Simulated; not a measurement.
# NbCd3, LDA: a self-consistent calculation at fixed positions

Program: an electronic-structure code (development build), plane waves with its own PAW datasets. The cell is a known structure type with other elements put in, then strained and with its atoms displaced. It was generated, and needn't be a real material.

## Input

Lengths are in Å, energies in eV and positions fractional. Keys for the starting density, mixing and convergence are left out.

```yaml
crystal:
  lattice:
    - [4.427267, -0.000109, 0.005601]
    - [-0.000109, 4.42813, -0.000129]
    - [0.005601, -0.000129, 4.418521]
  atoms:
    - { symbol: Nb, position: [0.011776, 0.00387, 0.999243] }
    - { symbol: Cd, position: [0.00015, 0.502919, 0.500582] }
    - { symbol: Cd, position: [0.486083, 0.000872, 0.496441] }
    - { symbol: Cd, position: [0.504419, 0.50856, 0.991443] }
kpoints:
  mp_grid: { grid: [4, 4, 4], shift: [0.5, 0.0, 0.5] }
magnetization:
  spin_polarized: false
scf:
  occupations: { method: fermi_dirac, width: 0.0248 }
  lower_state_search: "off"
hamiltonian:
  pseudopotentials: { kind: paw }
  xc: lda
basis:
  ecutwfc: 420
```

## Result

- Free energy: -28795.2690 eV per cell, -7198.8172 eV per atom (its zero depends on the PAW datasets)
- Energy extrapolated to zero smearing: -28795.2632 eV per cell
- Valence electrons: 73
- k-points at the start of the run: 32
- Spin: not polarised

Electrons near each atom are the smooth valence density's integral over a sphere (radii in Å: Nb 1.40, Cd 1.40). The spheres may overlap, only waves up to 11 Å⁻¹ are summed, and the values aren't ionic charges.

| Atom | Electrons |
|---|---|
| Nb 1 | 11.00 |
| Cd 2 | 18.79 |
| Cd 3 | 18.79 |
| Cd 4 | 18.78 |

Long-wave Fourier components of the smooth valence density, as its integral over the cell times exp(-iG·r), in electrons:

| h k l | d, Å | Re | Im |
|---|---|---|---|
| 0 1 0 | 4.428 | -7.01 | 0.86 |
| 1 0 0 | 4.427 | -6.98 | -1.69 |
| 0 0 1 | 4.418 | -7.04 | 0.62 |
| 1 0 1 | 3.131 | -6.97 | 0.73 |
| 1 -1 0 | 3.131 | -6.82 | -1.52 |
| 1 1 0 | 3.131 | -6.90 | -2.69 |
| 0 1 -1 | 3.128 | -6.78 | 1.47 |
| 0 1 1 | 3.128 | -6.87 | -0.67 |
| 1 0 -1 | 3.123 | -6.88 | 1.43 |
| 1 -1 1 | 2.557 | 41.0 | 2.23 |
| 1 1 1 | 2.557 | 41.0 | 0.12 |
| 1 1 -1 | 2.552 | 40.9 | -1.64 |
| 1 -1 -1 | 2.552 | 41.0 | 0.46 |
| 0 2 0 | 2.214 | 35.4 | -1.82 |

This state isn't known to be the ground state.
